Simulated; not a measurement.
# BaMnO3, a composed functional: a self-consistent calculation at fixed positions

Program: an electronic-structure code (development build), plane waves with its own PAW datasets. The cell is a known structure type with other elements put in, at an estimated volume. It was generated, and needn't be a real material.

## Input

Lengths are in Å, energies in eV and positions fractional. Keys for the starting density, mixing and convergence are left out.

```yaml
crystal:
  lattice:
    - [3.960174, 0.0, 0.0]
    - [0.0, 3.960174, 0.0]
    - [0.0, 0.0, 3.992477]
  atoms:
    - { symbol: Ba, position: [0.0, 0.0, 0.0] }
    - { symbol: Mn, position: [0.5, 0.5, 0.522], spin: 4.5 }
    - { symbol: O, position: [0.5, 0.5, 0.979] }
    - { symbol: O, position: [0.5, 0.0, 0.488] }
    - { symbol: O, position: [0.0, 0.5, 0.488] }
kpoints:
  mp_grid: { grid: [3, 3, 3], shift: [0, 0, 0] }
magnetization:
  spin_polarized: true
scf:
  occupations: { method: fermi_dirac }
hamiltonian:
  pseudopotentials: { kind: paw }
  xc: { preset: r2scan0, exx: 0.184 }
basis:
  ecutwfc: 500
```

## Result

The hybrid ran on the mesh above. Its free energy and density were then corrected to a 5×5×5 mesh, by adding the change that an r2SCAN run showed between the two meshes.

- Free energy: -11576.2003 eV per cell, -2315.2401 eV per atom (its zero depends on the PAW datasets)
- Valence electrons: 43
- k-points at the start of the run: 6
- Spin: collinear
- Total spin moment of the cell: about 3.0 μB

Electrons near each atom are the smooth valence density's integral over a sphere (radii in Å: Ba 1.40, Mn 1.40, O 0.95). The spheres may overlap, only waves up to 11 Å⁻¹ are summed, and the values aren't ionic charges. The spin moments are the program's own, from other spheres that don't overlap.

| Atom | Electrons | Spin moment, μB |
|---|---|---|
| Ba 1 | 7.44 | 0.00 |
| Mn 2 | 15.04 | 2.64 |
| O 3 | 5.72 | -0.01 |
| O 4 | 5.71 | -0.02 |
| O 5 | 5.71 | -0.02 |

Long-wave Fourier components of the smooth valence density, as the integral over the cell of the density times exp(-iG·r), in electrons:

| h k l | d, Å | Re | Im |
|---|---|---|---|
| 0 0 1 | 3.993 | -11.5 | 1.53 |
| 0 1 0 | 3.960 | -11.5 | 0.00 |
| 1 0 0 | 3.960 | -11.5 | 0.00 |
| 0 1 1 | 2.812 | 8.30 | -1.95 |
| 0 1 -1 | 2.812 | 8.30 | 1.95 |
| 1 0 1 | 2.812 | 8.30 | -1.95 |
| 1 0 -1 | 2.812 | 8.30 | 1.95 |
| 1 1 0 | 2.800 | 8.31 | 0.00 |
| 1 -1 0 | 2.800 | 8.31 | 0.00 |
| 1 1 1 | 2.293 | 4.18 | 2.23 |
| 1 1 -1 | 2.293 | 4.18 | -2.23 |
| 1 -1 1 | 2.293 | 4.18 | 2.23 |
| 1 -1 -1 | 2.293 | 4.18 | -2.23 |
| 0 0 2 | 1.996 | 16.9 | -0.29 |

This state isn't known to be the ground state. The atoms' spin moments are those before the correction to the finer mesh.
